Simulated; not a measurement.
# B3LiCa4N6, PBE: a self-consistent calculation at fixed positions

Program: an electronic-structure code (development build), plane waves with its own PAW datasets. The cell matches entry 8103446 of the Crystallography Open Database, at 1.016 times its volume per atom.

## Input

Lengths are in Å, energies in eV and positions fractional. Keys for the starting density, mixing and convergence are left out.

```yaml
crystal:
  lattice:
    - [-3.576921, 3.576921, 3.576921]
    - [3.576921, -3.576921, 3.576921]
    - [3.576921, 3.576921, -3.576921]
  atoms:
    - { symbol: B, position: [0.0, 0.5, 0.5] }
    - { symbol: B, position: [0.5, 0.0, 0.5] }
    - { symbol: B, position: [0.5, 0.5, 0.0] }
    - { symbol: Li, position: [0.0, 0.0, 0.0] }
    - { symbol: Ca, position: [0.5, 0.5, 0.5] }
    - { symbol: Ca, position: [0.5, 0.0, 0.0] }
    - { symbol: Ca, position: [0.0, 0.0, 0.5] }
    - { symbol: Ca, position: [0.0, 0.5, 0.0] }
    - { symbol: "N", position: [0.0, 0.313, 0.313] }
    - { symbol: "N", position: [0.313, 0.0, 0.313] }
    - { symbol: "N", position: [0.0, 0.687, 0.687] }
    - { symbol: "N", position: [0.687, 0.0, 0.687] }
    - { symbol: "N", position: [0.313, 0.313, 0.0] }
    - { symbol: "N", position: [0.687, 0.687, 0.0] }
kpoints:
  mp_grid: { grid: [4, 4, 4], shift: [0.5, 0.5, 0.5] }
magnetization:
  spin_polarized: false
scf:
  occupations: { method: fermi_dirac }
  lower_state_search: "off"
hamiltonian:
  pseudopotentials: { kind: paw }
  xc: pbe
basis:
  ecutwfc: 420
```

## Result

- Free energy: -10259.9682 eV per cell, -732.8549 eV per atom (its zero depends on the PAW datasets)
- Energy extrapolated to zero smearing: -10259.9682 eV per cell
- Valence electrons: 82
- k-points at the start of the run: 6
- Spin: not polarised

Electrons near each atom are the smooth valence density's integral over a sphere (radii in Å: B 1.15, Li 1.40, Ca 1.40, N 1.02). The spheres may overlap, only waves up to 11 Å⁻¹ are summed, and the values aren't ionic charges.

| Atom | Electrons |
|---|---|
| B 1 | 4.47 |
| B 2 | 4.47 |
| B 3 | 4.47 |
| Li 4 | 3.09 |
| Ca 5 | 8.49 |
| Ca 6 | 8.49 |
| Ca 7 | 8.49 |
| Ca 8 | 8.49 |
| N 9 | 5.10 |
| N 10 | 5.10 |
| N 11 | 5.10 |
| N 12 | 5.10 |
| N 13 | 5.10 |
| N 14 | 5.10 |

Long-wave Fourier components of the smooth valence density, as its integral over the cell times exp(-iG·r), in electrons:

| h k l | d, Å | Re | Im |
|---|---|---|---|
| 0 0 1 | 5.059 | 2.41 | 0.00 |
| 0 1 0 | 5.059 | 2.41 | 0.00 |
| 0 1 -1 | 5.059 | 2.41 | 0.00 |
| 1 0 0 | 5.059 | 2.41 | 0.00 |
| 1 0 -1 | 5.059 | 2.41 | 0.00 |
| 1 -1 0 | 5.059 | 2.41 | 0.00 |
| 1 1 -1 | 3.577 | -8.44 | 0.00 |
| 1 -1 1 | 3.577 | -8.44 | 0.00 |
| 1 -1 -1 | 3.577 | -8.44 | 0.00 |
| 0 1 1 | 2.921 | -9.67 | 0.00 |
| 0 1 -2 | 2.921 | -9.67 | 0.00 |
| 0 2 -1 | 2.921 | -9.67 | 0.00 |
| 1 0 1 | 2.921 | -9.67 | 0.00 |
| 1 0 -2 | 2.921 | -9.67 | 0.00 |

This state isn't known to be the ground state.
